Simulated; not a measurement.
# Fe2P2Se2, HSE06: a self-consistent calculation at fixed positions

Program: an electronic-structure code (development build), plane waves with its own PAW datasets. The cell is a known structure type with other elements put in, at an estimated volume. It was generated, and needn't be a real material.

## Input

Lengths are in Å, energies in eV and positions fractional. Keys for the starting density, mixing and convergence are left out.

```yaml
crystal:
  lattice:
    - [0.0, 0.0, 4.764983]
    - [3.421774, 0.0, 0.0]
    - [1.710887, 6.093367, -2.382492]
  atoms:
    - { symbol: Fe, position: [0.6188, 0.8812, 0.2376], spin: 4.0 }
    - { symbol: Fe, position: [0.3812, 0.1188, 0.7624], spin: -4.0 }
    - { symbol: P, position: [0.221, 0.5, 0.0] }
    - { symbol: P, position: [0.779, 0.5, 0.0] }
    - { symbol: Se, position: [0.211, 0.789, 0.422] }
    - { symbol: Se, position: [0.789, 0.211, 0.578] }
kpoints:
  mp_grid: { grid: [2, 3, 2], shift: [0, 0, 0] }
magnetization:
  spin_polarized: true
scf:
  occupations: { method: fermi_dirac }
hamiltonian:
  pseudopotentials: { kind: paw }
  xc: hse06
basis:
  ecutwfc: 420
```

## Result

The hybrid ran on the mesh above. Its free energy and density were then corrected to a 4×6×3 mesh, by adding the change that a PBE run showed between the two meshes.

- Free energy: -21411.1329 eV per cell, -3568.5221 eV per atom (its zero depends on the PAW datasets)
- Valence electrons: 74
- k-points at the start of the run: 6
- Spin: collinear
- Total spin moment of the cell: about 0.0 μB

Electrons near each atom are the smooth valence density's integral over a sphere (radii in Å: Fe 1.40, P 1.39, Se 1.40). The spheres may overlap, only waves up to 11 Å⁻¹ are summed, and the values aren't ionic charges. The spin moments are the program's own, from other spheres that don't overlap.

| Atom | Electrons | Spin moment, μB |
|---|---|---|
| Fe 1 | 15.33 | 3.47 |
| Fe 2 | 15.33 | -3.47 |
| P 3 | 4.73 | 0.00 |
| P 4 | 4.73 | 0.00 |
| Se 5 | 14.98 | 0.06 |
| Se 6 | 14.98 | -0.06 |

Long-wave Fourier components of the smooth valence density, as its integral over the cell times exp(-iG·r), in electrons:

| h k l | d, Å | Re | Im |
|---|---|---|---|
| 0 0 1 | 6.093 | -15.3 | 0.00 |
| 1 0 -1 | 4.438 | -12.2 | 0.00 |
| 1 0 0 | 4.438 | -12.2 | 0.00 |
| 0 1 0 | 3.294 | 18.8 | 0.00 |
| 0 1 1 | 3.294 | 18.8 | 0.00 |
| 1 0 -2 | 3.091 | 0.06 | 0.00 |
| 1 0 1 | 3.091 | 0.06 | 0.00 |
| 0 0 2 | 3.047 | -6.87 | 0.00 |
| 1 1 0 | 2.779 | -1.45 | 0.00 |
| 1 -1 -1 | 2.779 | -1.45 | 0.00 |
| 0 1 2 | 2.617 | -28.5 | 0.00 |
| 0 1 -1 | 2.617 | -28.5 | 0.00 |
| 1 -1 0 | 2.529 | -18.9 | 0.00 |
| 1 -1 -2 | 2.529 | -18.9 | 0.00 |

This state isn't known to be the ground state.
